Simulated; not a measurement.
# Gd3Li3Pb3, PBE: a self-consistent calculation at fixed positions

Program: an electronic-structure code (development build), plane waves with its own PAW datasets. The cell is a known structure type with other elements put in, at an estimated volume. It was generated, and needn't be a real material.

## Input

Lengths are in Å, energies in eV and positions fractional. Keys for the starting density, mixing and convergence are left out.

```yaml
crystal:
  lattice:
    - [2.5538001, 4.42330906, 0.0]
    - [-2.5538001, 4.42330906, 0.0]
    - [0.0, 0.0, 11.34202978]
  atoms:
    - { symbol: Gd, position: [0.0, 0.0, 0.3334] }
    - { symbol: Gd, position: [0.0, 0.0, 0.6666] }
    - { symbol: Gd, position: [0.0, 0.0, 0.0] }
    - { symbol: Li, position: [0.3333, 0.3334, 0.196] }
    - { symbol: Li, position: [0.3334, 0.3333, 0.804] }
    - { symbol: Li, position: [0.6667, 0.6666, 0.5] }
    - { symbol: Pb, position: [0.6667, 0.6666, 0.1544] }
    - { symbol: Pb, position: [0.6666, 0.6667, 0.8456] }
    - { symbol: Pb, position: [0.3333, 0.3334, 0.5] }
kpoints:
  mp_grid: { grid: [4, 4, 2], shift: [0.0, 0.0, 0.5] }
magnetization:
  spin_polarized: true
scf:
  occupations: { method: fermi_dirac }
hamiltonian:
  pseudopotentials: { kind: paw }
  xc: pbe
basis:
  ecutwfc: 420
```

## Result

- Free energy: -64333.9869 eV per cell, -7148.2208 eV per atom (its zero depends on the PAW datasets)
- Energy extrapolated to zero smearing: -64333.8080 eV per cell
- Valence electrons: 105
- k-points at the start of the run: 16
- Spin: collinear
- Total spin moment of the cell: about 21.7 μB

Electrons near each atom are the smooth valence density's integral over a sphere (radii in Å: Gd 1.40, Li 1.40, Pb 1.40). The spheres may overlap, only waves up to 11 Å⁻¹ are summed, and the values aren't ionic charges. The spin moments are the program's own, from other spheres that don't overlap.

| Atom | Electrons | Spin moment, μB |
|---|---|---|
| Gd 1 | 15.61 | 7.02 |
| Gd 2 | 15.61 | 7.02 |
| Gd 3 | 15.62 | 7.01 |
| Li 4 | 2.59 | 0.00 |
| Li 5 | 2.59 | 0.00 |
| Li 6 | 2.60 | 0.01 |
| Pb 7 | 12.10 | -0.02 |
| Pb 8 | 12.10 | -0.02 |
| Pb 9 | 12.11 | -0.04 |

Long-wave Fourier components of the smooth valence density, as its integral over the cell times exp(-iG·r), in electrons:

| h k l | d, Å | Re | Im |
|---|---|---|---|
| 0 0 1 | 11.342 | 0.75 | 0.00 |
| 0 0 2 | 5.671 | 1.85 | 0.00 |
| 0 1 0 | 4.423 | 21.5 | 6.95 |
| 1 0 0 | 4.423 | 21.5 | 6.94 |
| 1 1 0 | 4.423 | 21.5 | -6.95 |
| 0 1 1 | 4.121 | -0.25 | 15.0 |
| 0 1 -1 | 4.121 | -0.25 | 15.0 |
| 1 0 1 | 4.121 | -0.25 | 15.0 |
| 1 0 -1 | 4.121 | -0.26 | 15.0 |
| 1 1 1 | 4.121 | -0.25 | -15.0 |
| 1 1 -1 | 4.121 | -0.25 | -15.0 |
| 0 0 3 | 3.781 | 3.62 | 0.00 |
| 0 1 2 | 3.488 | -0.62 | -8.49 |
| 0 1 -2 | 3.488 | -0.61 | -8.50 |

This state isn't known to be the ground state.
